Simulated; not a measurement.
# Tb2Zn2, PBE +U: a self-consistent calculation at fixed positions

Program: an electronic-structure code (development build), plane waves with its own PAW datasets. The cell is strained, with displaced atoms. It was generated, and needn't be a real material.

## Input

Lengths are in Å, energies in eV and positions fractional. Keys for the starting density, mixing and convergence are left out.

```yaml
crystal:
  lattice:
    - [7.208206, -0.002091, -0.001082]
    - [-0.001046, 3.60309, 0.000925]
    - [-0.000541, 0.000925, 3.598282]
  atoms:
    - { symbol: Tb, position: [0.036567, 0.975745, 0.069138], spin: 6.0 }
    - { symbol: Tb, position: [0.451976, 0.987948, 0.020603], spin: 6.0 }
    - { symbol: Zn, position: [0.202993, 0.560042, 0.479662], spin: 0.0 }
    - { symbol: Zn, position: [0.758415, 0.547017, 0.566825], spin: 0.0 }
kpoints:
  mp_grid: { grid: [3, 5, 5], shift: [0.0, 0.0, 0.0] }
magnetization:
  spin_polarized: true
scf:
  occupations: { method: gaussian, width: 0.0232 }
hamiltonian:
  pseudopotentials: { kind: paw }
  xc: pbe
  hubbard:
    projectors: all-electron-ortho-atomic
    sites: [{ species: Tb, l: f, u_eff: 7.13 }]
basis:
  ecutwfc: 420
```

## Result

- Free energy: -26524.7699 eV per cell, -6631.1925 eV per atom (its zero depends on the PAW datasets)
- Energy extrapolated to zero smearing: -26524.7691 eV per cell
- Valence electrons: 62
- k-points at the start of the run: 38
- Spin: collinear
- Total spin moment of the cell: about 12.7 μB

Electrons near each atom are the smooth valence density's integral over a sphere (radii in Å: Tb 1.40, Zn 1.40). The spheres may overlap, only waves up to 11 Å⁻¹ are summed, and the values aren't ionic charges. The spin moments are the program's own, from other spheres that don't overlap.

| Atom | Electrons | Spin moment, μB |
|---|---|---|
| Tb 1 | 16.88 | 6.02 |
| Tb 2 | 16.69 | 6.15 |
| Zn 3 | 11.55 | 0.00 |
| Zn 4 | 11.03 | -0.01 |

Long-wave Fourier components of the smooth valence density, as its integral over the cell times exp(-iG·r), in electrons:

| h k l | d, Å | Re | Im |
|---|---|---|---|
| 1 0 0 | 7.208 | 4.20 | -8.51 |
| 2 0 0 | 3.604 | 5.38 | -2.64 |
| 0 1 0 | 3.603 | 8.35 | 9.15 |
| 0 0 1 | 3.598 | 7.03 | -4.59 |
| 1 -1 0 | 3.224 | -3.92 | -8.89 |
| 1 1 0 | 3.222 | -1.40 | -4.88 |
| 1 0 -1 | 3.220 | 2.60 | -2.11 |
| 1 0 1 | 3.219 | -9.99 | -9.34 |
| 2 -1 0 | 2.549 | 28.4 | 7.03 |
| 2 1 0 | 2.547 | 31.6 | 1.85 |
| 2 0 -1 | 2.547 | 31.3 | 12.1 |
| 0 1 1 | 2.547 | 32.5 | -10.2 |
| 2 0 1 | 2.546 | 27.3 | -1.98 |
| 0 1 -1 | 2.545 | 32.2 | 4.71 |

A later search on this cell and these settings reached a lower state, so the state above isn't the ground state. An open f shell has many self-consistent states, and a run often ends in a higher one.
